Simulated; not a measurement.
# Zr2F12Cs4, r2SCAN: a self-consistent calculation at fixed positions

Program: an electronic-structure code (development build), plane waves with its own PAW datasets. The cell is disordered. It was generated, and needn't be a real material.

## Input

Lengths are in Å, energies in eV and positions fractional. Keys for the starting density, mixing and convergence are left out.

```yaml
crystal:
  lattice:
    - [7.742634, -0.709638, 0.086807]
    - [-0.593497, 8.165451, -1.218552]
    - [-0.512261, 0.953124, 6.365692]
  atoms:
    - { symbol: Zr, position: [0.818034, 0.937567, 0.189548] }
    - { symbol: Zr, position: [0.630905, 0.349905, 0.608294] }
    - { symbol: F, position: [0.394489, 0.314975, 0.990809] }
    - { symbol: F, position: [0.952292, 0.423154, 0.555233] }
    - { symbol: F, position: [0.517302, 0.547707, 0.092798] }
    - { symbol: F, position: [0.914426, 0.674586, 0.121942] }
    - { symbol: F, position: [0.93045, 0.575291, 0.364932] }
    - { symbol: F, position: [0.722146, 0.566199, 0.990213] }
    - { symbol: F, position: [0.61763, 0.372111, 0.077903] }
    - { symbol: F, position: [0.044205, 0.692931, 0.765878] }
    - { symbol: F, position: [0.271455, 0.154097, 0.123209] }
    - { symbol: F, position: [0.96829, 0.759762, 0.518796] }
    - { symbol: F, position: [0.586604, 0.078321, 0.331058] }
    - { symbol: F, position: [0.874474, 0.189525, 0.420992] }
    - { symbol: Cs, position: [0.294085, 0.80108, 0.13033] }
    - { symbol: Cs, position: [0.197882, 0.08306, 0.612282] }
    - { symbol: Cs, position: [0.988836, 0.350406, 0.029647] }
    - { symbol: Cs, position: [0.624568, 0.795332, 0.667098] }
kpoints:
  mp_grid: { grid: [3, 3, 3], shift: [0.0, 0.5, 0.5] }
magnetization:
  spin_polarized: false
scf:
  occupations: { method: cold, width: 0.0561 }
  lower_state_search: "off"
hamiltonian:
  pseudopotentials: { kind: paw }
  xc: r2scan
basis:
  ecutwfc: 500
```

## Result

- Free energy: -40829.0890 eV per cell, -2268.2827 eV per atom (its zero depends on the PAW datasets)
- Energy extrapolated to zero smearing: -40829.0869 eV per cell
- Valence electrons: 144
- k-points at the start of the run: 14
- Spin: not polarised

Electrons near each atom are the smooth valence density's integral over a sphere (radii in Å: Zr 1.40, F 0.96, Cs 1.40). The spheres may overlap, only waves up to 11 Å⁻¹ are summed, and the values aren't ionic charges.

| Atom | Electrons |
|---|---|
| Zr 1 | 9.58 |
| Zr 2 | 9.49 |
| F 3 | 6.57 |
| F 4 | 6.60 |
| F 5 | 6.65 |
| F 6 | 6.64 |
| F 7 | 6.58 |
| F 8 | 6.64 |
| F 9 | 6.62 |
| F 10 | 6.62 |
| F 11 | 6.63 |
| F 12 | 6.63 |
| F 13 | 6.65 |
| F 14 | 6.66 |
| Cs 15 | 6.69 |
| Cs 16 | 6.67 |
| Cs 17 | 6.69 |
| Cs 18 | 6.68 |

Long-wave Fourier components of the smooth valence density, as its integral over the cell times exp(-iG·r), in electrons:

| h k l | d, Å | Re | Im |
|---|---|---|---|
| 0 1 0 | 8.166 | -15.0 | -2.40 |
| 1 0 0 | 7.646 | 11.4 | 25.8 |
| 0 0 1 | 6.435 | 7.64 | -18.7 |
| 1 -1 0 | 6.100 | 1.60 | -31.2 |
| 1 1 0 | 5.176 | -7.47 | 2.95 |
| 1 0 -1 | 5.134 | -25.7 | -10.2 |
| 0 1 -1 | 5.072 | -11.1 | 9.93 |
| 0 1 1 | 5.037 | -15.7 | -6.85 |
| 1 0 1 | 4.737 | -10.8 | -8.77 |
| 1 -1 -1 | 4.565 | 17.3 | -5.59 |
| 1 -1 1 | 4.301 | 26.5 | -6.04 |
| 1 1 -1 | 4.157 | -4.05 | -4.03 |
| 0 2 0 | 4.083 | -9.67 | -2.87 |
| 1 1 1 | 3.920 | 7.77 | -0.48 |

This state isn't known to be the ground state.
